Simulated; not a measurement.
# AgF9W6, r2SCAN +U: a self-consistent calculation at fixed positions

Program: an electronic-structure code (development build), plane waves with its own PAW datasets. The cell is a known structure type with other elements put in, at an estimated volume. It was generated, and needn't be a real material.

## Input

Lengths are in Å, energies in eV and positions fractional. Keys for the starting density, mixing and convergence are left out.

```yaml
crystal:
  lattice:
    - [0.0, 3.31260236, 0.0]
    - [5.66996237, -1.65630118, 0.0]
    - [1.57541274, 0.0, -11.96642472]
  atoms:
    - { symbol: Ag, position: [0.5, 0.0, 0.5] }
    - { symbol: F, position: [0.0882, 0.1764, 0.7712] }
    - { symbol: F, position: [0.9118, 0.8236, 0.2288] }
    - { symbol: F, position: [0.2108, 0.4216, 0.1256] }
    - { symbol: F, position: [0.7892, 0.5784, 0.8744] }
    - { symbol: W, position: [0.4475, 0.895, 0.8124] }
    - { symbol: W, position: [0.5525, 0.105, 0.1876] }
    - { symbol: W, position: [0.1511, 0.3022, 0.932] }
    - { symbol: W, position: [0.8489, 0.6978, 0.068] }
    - { symbol: F, position: [0.1388, 0.2776, 0.5374] }
    - { symbol: F, position: [0.8612, 0.7224, 0.4626] }
    - { symbol: F, position: [0.5, 0.0, 0.0] }
    - { symbol: W, position: [0.2496, 0.4992, 0.3778] }
    - { symbol: W, position: [0.7504, 0.5008, 0.6222] }
    - { symbol: F, position: [0.3872, 0.7744, 0.6529] }
    - { symbol: F, position: [0.6128, 0.2256, 0.3471] }
kpoints:
  mp_grid: { grid: [6, 3, 2], shift: [0.0, 0.0, 0.0] }
magnetization:
  spin_polarized: false
scf:
  occupations: { method: fermi_dirac }
  lower_state_search: "off"
hamiltonian:
  pseudopotentials: { kind: paw }
  xc: r2scan
  hubbard:
    projectors: all-electron-ortho-atomic
    sites: [{ species: W, l: d, u_eff: 0.6 }]
basis:
  ecutwfc: 500
```

## Result

- Free energy: -77240.1681 eV per cell, -4827.5105 eV per atom (its zero depends on the PAW datasets)
- Energy extrapolated to zero smearing: -77239.8986 eV per cell
- Valence electrons: 166
- k-points at the start of the run: 20
- Spin: not polarised

Electrons near each atom are the smooth valence density's integral over a sphere (radii in Å: Ag 1.40, F 0.96, W 1.40). The spheres may overlap, only waves up to 11 Å⁻¹ are summed, and the values aren't ionic charges.

| Atom | Electrons |
|---|---|
| Ag 1 | 18.15 |
| F 2 | 6.73 |
| F 3 | 6.73 |
| F 4 | 6.72 |
| F 5 | 6.72 |
| W 6 | 12.01 |
| W 7 | 12.01 |
| W 8 | 11.98 |
| W 9 | 11.98 |
| F 10 | 6.75 |
| F 11 | 6.75 |
| F 12 | 6.74 |
| W 13 | 12.03 |
| W 14 | 12.03 |
| F 15 | 6.78 |
| F 16 | 6.78 |

Eigenvalues of the Hubbard occupation matrices (for one spin):

- W 6 5d: 0.16 0.17 0.62 0.68 0.70
- W 7 5d: 0.16 0.17 0.62 0.68 0.70
- W 8 5d: 0.17 0.18 0.62 0.64 0.69
- W 9 5d: 0.17 0.18 0.62 0.64 0.69
- W 13 5d: 0.12 0.12 0.60 0.70 0.80
- W 14 5d: 0.12 0.12 0.60 0.70 0.80

Long-wave Fourier components of the smooth valence density, as its integral over the cell times exp(-iG·r), in electrons:

| h k l | d, Å | Re | Im |
|---|---|---|---|
| 0 0 1 | 11.966 | -6.00 | 0.00 |
| 0 0 2 | 5.983 | 17.6 | 0.00 |
| 0 1 0 | 5.622 | 5.25 | 0.00 |
| 0 1 1 | 5.365 | -4.33 | 0.00 |
| 0 1 -1 | 4.850 | 3.72 | 0.00 |
| 0 1 2 | 4.393 | 6.33 | 0.00 |
| 0 0 3 | 3.989 | -19.1 | 0.00 |
| 0 1 -2 | 3.854 | -9.70 | 0.00 |
| 0 1 3 | 3.474 | -14.6 | 0.00 |
| 1 0 0 | 3.178 | -13.4 | 0.00 |
| 1 -1 0 | 3.178 | -13.4 | 0.00 |
| 1 0 1 | 3.100 | 16.1 | 0.00 |
| 1 -1 -1 | 3.100 | 16.1 | 0.00 |
| 0 1 -3 | 3.070 | -30.5 | 0.00 |

This state isn't known to be the ground state.
